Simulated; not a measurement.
# Sb4Se8, r2SCAN: a self-consistent calculation at fixed positions

Program: an electronic-structure code (development build), plane waves with its own PAW datasets. The cell is a known structure type with other elements put in, at an estimated volume. It was generated, and needn't be a real material.

## Input

Lengths are in Å, energies in eV and positions fractional. Keys for the starting density, mixing and convergence are left out.

```yaml
crystal:
  lattice:
    - [8.426205, 0.0, 0.0]
    - [0.0, 7.211639, 0.0]
    - [0.0, 0.0, 4.715302]
  atoms:
    - { symbol: Sb, position: [0.1135, 0.2455, 0.25] }
    - { symbol: Sb, position: [0.8865, 0.7545, 0.75] }
    - { symbol: Sb, position: [0.6135, 0.2545, 0.75] }
    - { symbol: Sb, position: [0.3865, 0.7455, 0.25] }
    - { symbol: Se, position: [0.0736, 0.8585, 0.25] }
    - { symbol: Se, position: [0.9264, 0.1415, 0.75] }
    - { symbol: Se, position: [0.5736, 0.6415, 0.75] }
    - { symbol: Se, position: [0.4264, 0.3585, 0.25] }
    - { symbol: Se, position: [0.8414, 0.478, 0.25] }
    - { symbol: Se, position: [0.1586, 0.522, 0.75] }
    - { symbol: Se, position: [0.3414, 0.022, 0.75] }
    - { symbol: Se, position: [0.6586, 0.978, 0.25] }
kpoints:
  mp_grid: { grid: [2, 3, 4], shift: [0.0, 0.5, 0.5] }
magnetization:
  spin_polarized: false
scf:
  occupations: { method: cold, width: 0.0295 }
  lower_state_search: "off"
hamiltonian:
  pseudopotentials: { kind: paw }
  xc: r2scan
basis:
  ecutwfc: 500
```

## Result

- Free energy: -69819.2085 eV per cell, -5818.2674 eV per atom (its zero depends on the PAW datasets)
- Energy extrapolated to zero smearing: -69819.2093 eV per cell
- Valence electrons: 188
- k-points at the start of the run: 8
- Spin: not polarised

Electrons near each atom are the smooth valence density's integral over a sphere (radii in Å: Sb 1.40, Se 1.40). The spheres may overlap, only waves up to 11 Å⁻¹ are summed, and the values aren't ionic charges.

| Atom | Electrons |
|---|---|
| Sb 1 | 12.82 |
| Sb 2 | 12.82 |
| Sb 3 | 12.82 |
| Sb 4 | 12.82 |
| Se 5 | 14.92 |
| Se 6 | 14.92 |
| Se 7 | 14.92 |
| Se 8 | 14.92 |
| Se 9 | 14.85 |
| Se 10 | 14.85 |
| Se 11 | 14.85 |
| Se 12 | 14.85 |

Long-wave Fourier components of the smooth valence density, as its integral over the cell times exp(-iG·r), in electrons:

| h k l | d, Å | Re | Im |
|---|---|---|---|
| 1 1 0 | 5.479 | 2.38 | 0.00 |
| 1 -1 0 | 5.479 | 2.38 | 0.00 |
| 2 0 0 | 4.213 | 16.2 | 0.00 |
| 1 0 1 | 4.115 | -8.03 | 0.00 |
| 1 0 -1 | 4.115 | 8.03 | 0.00 |
| 2 1 0 | 3.638 | -3.71 | 0.00 |
| 2 -1 0 | 3.638 | 3.71 | 0.00 |
| 0 2 0 | 3.606 | -3.39 | 0.00 |
| 1 1 1 | 3.574 | -0.36 | 0.00 |
| 1 1 -1 | 3.574 | 0.36 | 0.00 |
| 1 -1 1 | 3.574 | 0.36 | 0.00 |
| 1 -1 -1 | 3.574 | -0.36 | 0.00 |
| 1 2 0 | 3.315 | 8.16 | 0.00 |
| 1 -2 0 | 3.315 | -8.16 | 0.00 |

This state isn't known to be the ground state.
